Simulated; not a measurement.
# LuBi2O4Br, PBE: a self-consistent calculation at fixed positions

Program: an electronic-structure code (development build), plane waves with its own PAW datasets. The cell is strained, with displaced atoms. It was generated, and needn't be a real material.

## Input

Lengths are in Å, energies in eV and positions fractional. Keys for the starting density, mixing and convergence are left out.

```yaml
crystal:
  lattice:
    - [3.78789, 0.022546, 0.085491]
    - [0.022546, 3.863304, -0.00957]
    - [0.202998, -0.022725, 8.917206]
  atoms:
    - { symbol: Lu, position: [0.95816, 0.996476, 0.000364] }
    - { symbol: Bi, position: [0.495324, 0.504226, 0.740615] }
    - { symbol: Bi, position: [0.543016, 0.505507, 0.254351] }
    - { symbol: O, position: [0.542477, 0.95237, 0.887628] }
    - { symbol: O, position: [0.035842, 0.462233, 0.847784] }
    - { symbol: O, position: [0.500906, 0.972751, 0.15791] }
    - { symbol: O, position: [0.048747, 0.479849, 0.1545] }
    - { symbol: Br, position: [0.039348, 0.989909, 0.502709] }
kpoints:
  mp_grid: { grid: [5, 5, 2], shift: [0.5, 0.5, 0.0] }
magnetization:
  spin_polarized: false
scf:
  occupations: { method: fermi_dirac }
  lower_state_search: "off"
hamiltonian:
  pseudopotentials: { kind: paw }
  xc: pbe
basis:
  ecutwfc: 420
```

## Result

- Free energy: -44581.6500 eV per cell, -5572.7062 eV per atom (its zero depends on the PAW datasets)
- Energy extrapolated to zero smearing: -44581.6500 eV per cell
- Valence electrons: 86
- k-points at the start of the run: 26
- Spin: not polarised

Electrons near each atom are the smooth valence density's integral over a sphere (radii in Å: Lu 1.40, Bi 1.40, O 0.95, Br 1.40). The spheres may overlap, only waves up to 11 Å⁻¹ are summed, and the values aren't ionic charges.

| Atom | Electrons |
|---|---|
| Lu 1 | 23.35 |
| Bi 2 | 12.90 |
| Bi 3 | 13.09 |
| O 4 | 5.81 |
| O 5 | 5.81 |
| O 6 | 5.81 |
| O 7 | 5.79 |
| Br 8 | 6.07 |

Long-wave Fourier components of the smooth valence density, as its integral over the cell times exp(-iG·r), in electrons:

| h k l | d, Å | Re | Im |
|---|---|---|---|
| 0 0 1 | 8.910 | 30.3 | -1.16 |
| 0 0 2 | 4.455 | -1.05 | -0.49 |
| 0 1 0 | 3.863 | 4.08 | 1.80 |
| 1 0 0 | 3.785 | 3.58 | 5.03 |
| 0 1 -1 | 3.551 | 16.5 | 1.60 |
| 1 0 1 | 3.542 | 16.0 | 6.06 |
| 0 1 1 | 3.537 | 17.0 | -0.12 |
| 1 0 -1 | 3.428 | 12.9 | 4.26 |
| 0 0 3 | 2.970 | 0.94 | 3.47 |
| 1 0 2 | 2.951 | 30.8 | 3.06 |
| 0 1 -2 | 2.926 | 37.1 | 0.14 |
| 0 1 2 | 2.911 | 36.7 | 1.09 |
| 1 0 -2 | 2.822 | 32.6 | 2.61 |
| 1 1 0 | 2.720 | 14.7 | 1.90 |

This state isn't known to be the ground state.
